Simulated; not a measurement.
# Bi8Ti4, a composed functional: a self-consistent calculation at fixed positions

Program: an electronic-structure code (development build), plane waves with its own PAW datasets. The cell is a slab in vacuum. It was generated, and needn't be a real material.

## Input

Lengths are in Å, energies in eV and positions fractional. Keys for the starting density, mixing and convergence are left out.

```yaml
crystal:
  lattice:
    - [5.659691, 0.0, 0.0]
    - [2.683882, -5.166545, 0.0]
    - [0.0, 0.0, 25.46348419]
  atoms:
    - { symbol: Bi, position: [0.451213, 0.275061, 0.54879218] }
    - { symbol: Bi, position: [0.456549, 0.289176, 0.66618865] }
    - { symbol: Bi, position: [0.963822, 0.751321, 0.48165024] }
    - { symbol: Bi, position: [0.968783, 0.761842, 0.36547832] }
    - { symbol: Bi, position: [0.145942, 0.9276, 0.60667199] }
    - { symbol: Bi, position: [0.810118, 0.609796, 0.60518029] }
    - { symbol: Bi, position: [0.310388, 0.082534, 0.42399588] }
    - { symbol: Bi, position: [0.632827, 0.418092, 0.42670055] }
    - { symbol: Ti, position: [0.959744, 0.275602, 0.51471162] }
    - { symbol: Ti, position: [0.485517, 0.249441, 0.33582576] }
    - { symbol: Ti, position: [0.482681, 0.768398, 0.51836289] }
    - { symbol: Ti, position: [0.47141, 0.754519, 0.33381135] }
kpoints:
  mp_grid: { grid: [4, 4, 1], shift: [0.5, 0.0, 0.0] }
magnetization:
  spin_polarized: false
scf:
  occupations: { method: methfessel_paxton, width: 0.0381 }
  lower_state_search: "off"
hamiltonian:
  pseudopotentials: { kind: paw }
  xc:
    exchange: { pbe: { weight: 1.0, kappa: 0.822, mu: 0.2008 } }
    correlation: lda
efield:
  axis: 3
  dipole_correction: true
basis:
  ecutwfc: 420
```

## Result

- Free energy: -109767.3965 eV per cell, -9147.2830 eV per atom (its zero depends on the PAW datasets)
- Energy extrapolated to zero smearing: -109767.3963 eV per cell
- Valence electrons: 168
- k-points at the start of the run: 8
- Spin: not polarised

Electrons near each atom are the smooth valence density's integral over a sphere (radii in Å: Bi 1.40, Ti 1.40). The spheres may overlap, only waves up to 11 Å⁻¹ are summed, and the values aren't ionic charges.

| Atom | Electrons |
|---|---|
| Bi 1 | 13.01 |
| Bi 2 | 12.76 |
| Bi 3 | 13.02 |
| Bi 4 | 13.01 |
| Bi 5 | 12.90 |
| Bi 6 | 12.92 |
| Bi 7 | 13.04 |
| Bi 8 | 13.05 |
| Ti 9 | 11.00 |
| Ti 10 | 10.75 |
| Ti 11 | 11.04 |
| Ti 12 | 10.74 |

Long-wave Fourier components of the smooth valence density, as the integral over the cell of the density times exp(-iG·r), in electrons:

| h k l | d, Å | Re | Im |
|---|---|---|---|
| 0 0 1 | 25.463 | -132 | -8.59 |
| 0 0 2 | 12.732 | 52.2 | 7.58 |
| 0 0 3 | 8.488 | 11.6 | 2.60 |
| 0 0 4 | 6.366 | -25.5 | -12.1 |
| 0 1 0 | 5.167 | -2.42 | 1.63 |
| 0 0 5 | 5.093 | 2.84 | 11.9 |
| 0 1 1 | 5.063 | 12.0 | -5.29 |
| 0 1 -1 | 5.063 | -8.39 | 0.90 |
| 1 0 0 | 5.022 | -19.7 | -3.56 |
| 1 0 1 | 4.928 | 10.6 | 7.19 |
| 1 0 -1 | 4.928 | 7.90 | -4.61 |
| 1 1 0 | 4.904 | -2.42 | 4.57 |
| 1 1 1 | 4.816 | 2.49 | 1.61 |
| 1 1 -1 | 4.816 | 1.90 | 2.31 |

This state isn't known to be the ground state.
